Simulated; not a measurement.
# HgTi, PBE: a self-consistent calculation at fixed positions

Program: an electronic-structure code (development build), plane waves with its own PAW datasets. The cell is disordered. It was generated, and needn't be a real material.

## Input

Lengths are in Å, energies in eV and positions fractional. Keys for the starting density, mixing and convergence are left out.

```yaml
crystal:
  lattice:
    - [3.455099, 0.296061, 0.26889]
    - [-0.492034, 3.550486, -0.190313]
    - [-0.152384, -0.670183, 3.285647]
  atoms:
    - { symbol: Hg, position: [0.590472, 0.341515, 0.321525] }
    - { symbol: Ti, position: [0.107913, 0.733591, 0.919052] }
kpoints:
  mp_grid: { grid: [5, 5, 6], shift: [0.0, 0.0, 0.0] }
magnetization:
  spin_polarized: false
scf:
  occupations: { method: fermi_dirac }
  lower_state_search: "off"
hamiltonian:
  pseudopotentials: { kind: paw }
  xc: pbe
basis:
  ecutwfc: 420
```

## Result

- Free energy: -16312.6050 eV per cell, -8156.3025 eV per atom (its zero depends on the PAW datasets)
- Energy extrapolated to zero smearing: -16312.5628 eV per cell
- Valence electrons: 32
- k-points at the start of the run: 76
- Spin: not polarised

Electrons near each atom are the smooth valence density's integral over a sphere (radii in Å: Hg 1.40, Ti 1.40). The spheres may overlap, only waves up to 11 Å⁻¹ are summed, and the values aren't ionic charges.

| Atom | Electrons |
|---|---|
| Hg 1 | 18.78 |
| Ti 2 | 10.72 |

Long-wave Fourier components of the smooth valence density, as its integral over the cell times exp(-iG·r), in electrons:

| h k l | d, Å | Re | Im |
|---|---|---|---|
| 0 1 0 | 3.477 | -8.43 | -3.65 |
| 1 0 0 | 3.473 | -5.47 | 2.44 |
| 0 0 1 | 3.256 | 0.95 | -8.25 |
| 0 1 -1 | 2.730 | 14.0 | 4.70 |
| 1 -1 0 | 2.527 | -4.32 | -14.9 |
| 1 1 0 | 2.393 | 12.2 | 9.05 |
| 1 0 -1 | 2.375 | 1.04 | -15.1 |
| 1 0 1 | 2.375 | 14.1 | 4.13 |
| 1 -1 1 | 2.192 | -9.44 | -1.44 |
| 0 1 1 | 2.132 | -7.40 | 11.5 |
| 1 1 -1 | 2.103 | -1.82 | 7.71 |
| 1 -1 -1 | 1.845 | 1.84 | 1.72 |
| 1 1 1 | 1.791 | 0.13 | -2.18 |
| 0 2 0 | 1.738 | -6.37 | 4.62 |

This state isn't known to be the ground state.
